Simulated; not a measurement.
# Sr3As3Na3, a composed functional: a self-consistent calculation at fixed positions

Program: an electronic-structure code (development build), plane waves with its own PAW datasets. The cell is strained, with displaced atoms. It was generated, and needn't be a real material.

## Input

Lengths are in Å, energies in eV and positions fractional. Keys for the starting density, mixing and convergence are left out.

```yaml
crystal:
  lattice:
    - [3.778492, 6.676821, 0.16795]
    - [-4.062615, 6.840859, 0.214181]
    - [-0.027075, 0.129207, 4.672161]
  atoms:
    - { symbol: Sr, position: [0.567579, 0.417322, 0.423919] }
    - { symbol: Sr, position: [0.405356, 0.996893, 0.425133] }
    - { symbol: Sr, position: [0.070184, 0.564957, 0.530762] }
    - { symbol: As, position: [0.946364, 0.993107, 0.473844] }
    - { symbol: As, position: [0.340653, 0.349963, 0.04429] }
    - { symbol: As, position: [0.706458, 0.640742, 0.983346] }
    - { symbol: Na, position: [0.239345, 0.760361, 0.987377] }
    - { symbol: Na, position: [0.727767, 0.99345, 0.982797] }
    - { symbol: Na, position: [0.965362, 0.248041, 0.026258] }
kpoints:
  mp_grid: { grid: [3, 3, 4], shift: [0.0, 0.0, 0.0] }
magnetization:
  spin_polarized: false
scf:
  occupations: { method: fermi_dirac, width: 0.0671 }
  lower_state_search: "off"
hamiltonian:
  pseudopotentials: { kind: paw }
  xc: { exchange: b88, correlation: pbe }
basis:
  ecutwfc: 420
```

## Result

- Free energy: -29744.3262 eV per cell, -3304.9251 eV per atom (its zero depends on the PAW datasets)
- Energy extrapolated to zero smearing: -29744.3257 eV per cell
- Valence electrons: 102
- k-points at the start of the run: 19
- Spin: not polarised

Electrons near each atom are the smooth valence density's integral over a sphere (radii in Å: Sr 1.40, As 1.40, Na 1.40). The spheres may overlap, only waves up to 11 Å⁻¹ are summed, and the values aren't ionic charges.

| Atom | Electrons |
|---|---|
| Sr 1 | 8.11 |
| Sr 2 | 8.00 |
| Sr 3 | 8.09 |
| As 4 | 14.04 |
| As 5 | 14.19 |
| As 6 | 14.01 |
| Na 7 | 8.34 |
| Na 8 | 8.40 |
| Na 9 | 8.35 |

Long-wave Fourier components of the smooth valence density, as the integral over the cell of the density times exp(-iG·r), in electrons:

| h k l | d, Å | Re | Im |
|---|---|---|---|
| 0 1 0 | 6.901 | -0.74 | -0.19 |
| 1 1 0 | 6.747 | 4.59 | 9.05 |
| 1 0 0 | 6.657 | 2.52 | 3.42 |
| 0 0 1 | 4.667 | 16.4 | -9.05 |
| 1 2 0 | 3.973 | 18.2 | 2.59 |
| 1 1 1 | 3.942 | -10.6 | -7.54 |
| 0 1 1 | 3.934 | -20.5 | -1.42 |
| 1 -1 0 | 3.918 | 17.2 | 4.87 |
| 1 0 1 | 3.856 | -13.0 | 6.74 |
| 2 1 0 | 3.833 | 23.1 | -1.39 |
| 0 1 -1 | 3.801 | -6.08 | 1.25 |
| 1 0 -1 | 3.788 | -6.66 | -1.47 |
| 1 1 -1 | 3.742 | -11.6 | -2.54 |
| 0 2 0 | 3.451 | 10.2 | 2.98 |

This state isn't known to be the ground state.
